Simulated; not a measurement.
# Ge2, PBE: a self-consistent calculation at fixed positions

Program: an electronic-structure code (development build), plane waves with its own PAW datasets. The cell is a known structure type with other elements put in, then strained and with its atoms displaced. It was generated, and needn't be a real material.

## Input

Lengths are in Å, energies in eV and positions fractional. Keys for the starting density, mixing and convergence are left out.

```yaml
crystal:
  lattice:
    - [0.017928, -0.039161, 2.853377]
    - [2.617846, -2.623059, 1.479003]
    - [2.5567, 2.57984, -1.446146]
  atoms:
    - { symbol: Ge, position: [0.988785, 0.721323, 0.214003] }
    - { symbol: Ge, position: [0.870722, 0.287548, 0.802181] }
kpoints:
  mp_grid: { grid: [7, 5, 5], shift: [0.5, 0.0, 0.0] }
magnetization:
  spin_polarized: false
scf:
  occupations: { method: fermi_dirac }
  lower_state_search: "off"
hamiltonian:
  pseudopotentials: { kind: paw }
  xc: pbe
basis:
  ecutwfc: 420
```

## Result

- Free energy: -8588.8753 eV per cell, -4294.4376 eV per atom (its zero depends on the PAW datasets)
- Energy extrapolated to zero smearing: -8588.8595 eV per cell
- Valence electrons: 28
- k-points at the start of the run: 88
- Spin: not polarised

Electrons near each atom are the smooth valence density's integral over a sphere (radii in Å: Ge 1.40). The spheres may overlap, only waves up to 11 Å⁻¹ are summed, and the values aren't ionic charges.

| Atom | Electrons |
|---|---|
| Ge 1 | 12.92 |
| Ge 2 | 12.92 |

Long-wave Fourier components of the smooth valence density, as its integral over the cell times exp(-iG·r), in electrons:

| h k l | d, Å | Re | Im |
|---|---|---|---|
| 0 1 0 | 3.685 | -4.41 | 0.12 |
| 0 0 1 | 3.624 | 5.78 | -0.29 |
| 0 1 1 | 2.587 | 15.4 | -1.22 |
| 0 1 -1 | 2.581 | -17.5 | -0.40 |
| 1 1 -1 | 2.526 | -14.0 | -7.03 |
| 1 1 0 | 2.511 | 2.55 | 1.12 |
| 1 0 -1 | 2.485 | 9.16 | 4.91 |
| 1 0 0 | 2.468 | 14.4 | 6.79 |
| 0 2 0 | 1.842 | -12.3 | 0.69 |
| 1 2 -1 | 1.829 | -2.73 | -1.27 |
| 1 2 0 | 1.825 | -12.4 | -5.03 |
| 0 0 2 | 1.812 | -11.3 | 1.15 |
| 1 1 -2 | 1.805 | -7.68 | -4.35 |
| 1 0 -2 | 1.790 | -6.81 | -4.11 |

This state isn't known to be the ground state.
